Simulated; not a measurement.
# Sc2Br6, a composed functional: a self-consistent calculation at fixed positions

Program: an electronic-structure code (development build), plane waves with its own PAW datasets. The cell is a known structure type with other elements put in, at an estimated volume. It was generated, and needn't be a real material.

## Input

Lengths are in Å, energies in eV and positions fractional. Keys for the starting density, mixing and convergence are left out.

```yaml
crystal:
  lattice:
    - [6.71708, 0.0, 0.0]
    - [-3.35854, 5.817165, 0.0]
    - [0.0, -3.878106, 6.245752]
  atoms:
    - { symbol: Sc, position: [0.3333, 0.6666, 0.9999] }
    - { symbol: Sc, position: [0.6667, 0.3334, 0.0001] }
    - { symbol: Br, position: [0.7334, 0.1572, 0.2373] }
    - { symbol: Br, position: [0.0801, 0.8135, 0.2373] }
    - { symbol: Br, position: [0.4238, 0.5039, 0.2373] }
    - { symbol: Br, position: [0.2666, 0.8428, 0.7627] }
    - { symbol: Br, position: [0.9199, 0.1865, 0.7627] }
    - { symbol: Br, position: [0.5762, 0.4961, 0.7627] }
kpoints:
  mp_grid: { grid: [3, 4, 3], shift: [0.0, 0.5, 0.0] }
magnetization:
  spin_polarized: false
scf:
  occupations: { method: methfessel_paxton, width: 0.0353 }
  lower_state_search: "off"
hamiltonian:
  pseudopotentials: { kind: paw }
  xc: { exchange: r2scan, correlation: pbe }
basis:
  ecutwfc: 500
```

## Result

- Free energy: -21051.8728 eV per cell, -2631.4841 eV per atom (its zero depends on the PAW datasets)
- Energy extrapolated to zero smearing: -21051.8728 eV per cell
- Valence electrons: 64
- k-points at the start of the run: 18
- Spin: not polarised

Electrons near each atom are the smooth valence density's integral over a sphere (radii in Å: Sc 1.40, Br 1.40). The spheres may overlap, only waves up to 11 Å⁻¹ are summed, and the values aren't ionic charges.

| Atom | Electrons |
|---|---|
| Sc 1 | 9.40 |
| Sc 2 | 9.40 |
| Br 3 | 6.16 |
| Br 4 | 6.16 |
| Br 5 | 6.16 |
| Br 6 | 6.16 |
| Br 7 | 6.16 |
| Br 8 | 6.16 |

Long-wave Fourier components of the smooth valence density, as its integral over the cell times exp(-iG·r), in electrons:

| h k l | d, Å | Re | Im |
|---|---|---|---|
| 0 0 1 | 6.246 | 21.1 | 0.00 |
| 0 1 -1 | 5.556 | -10.0 | 0.00 |
| 1 0 0 | 5.556 | -10.0 | 0.00 |
| 1 -1 0 | 5.556 | -10.0 | 0.00 |
| 0 1 0 | 4.942 | -8.98 | 0.00 |
| 1 0 -1 | 4.942 | -8.98 | 0.00 |
| 1 -1 1 | 4.942 | -8.98 | 0.00 |
| 1 0 1 | 3.648 | -6.74 | 0.00 |
| 1 -1 -1 | 3.648 | -6.74 | 0.00 |
| 0 1 -2 | 3.648 | -6.74 | 0.00 |
| 1 1 -1 | 3.358 | 3.13 | 0.00 |
| 1 -2 1 | 3.358 | 3.13 | 0.00 |
| 2 -1 0 | 3.358 | 3.13 | 0.00 |
| 0 1 1 | 3.150 | -5.73 | 0.00 |

This state isn't known to be the ground state.
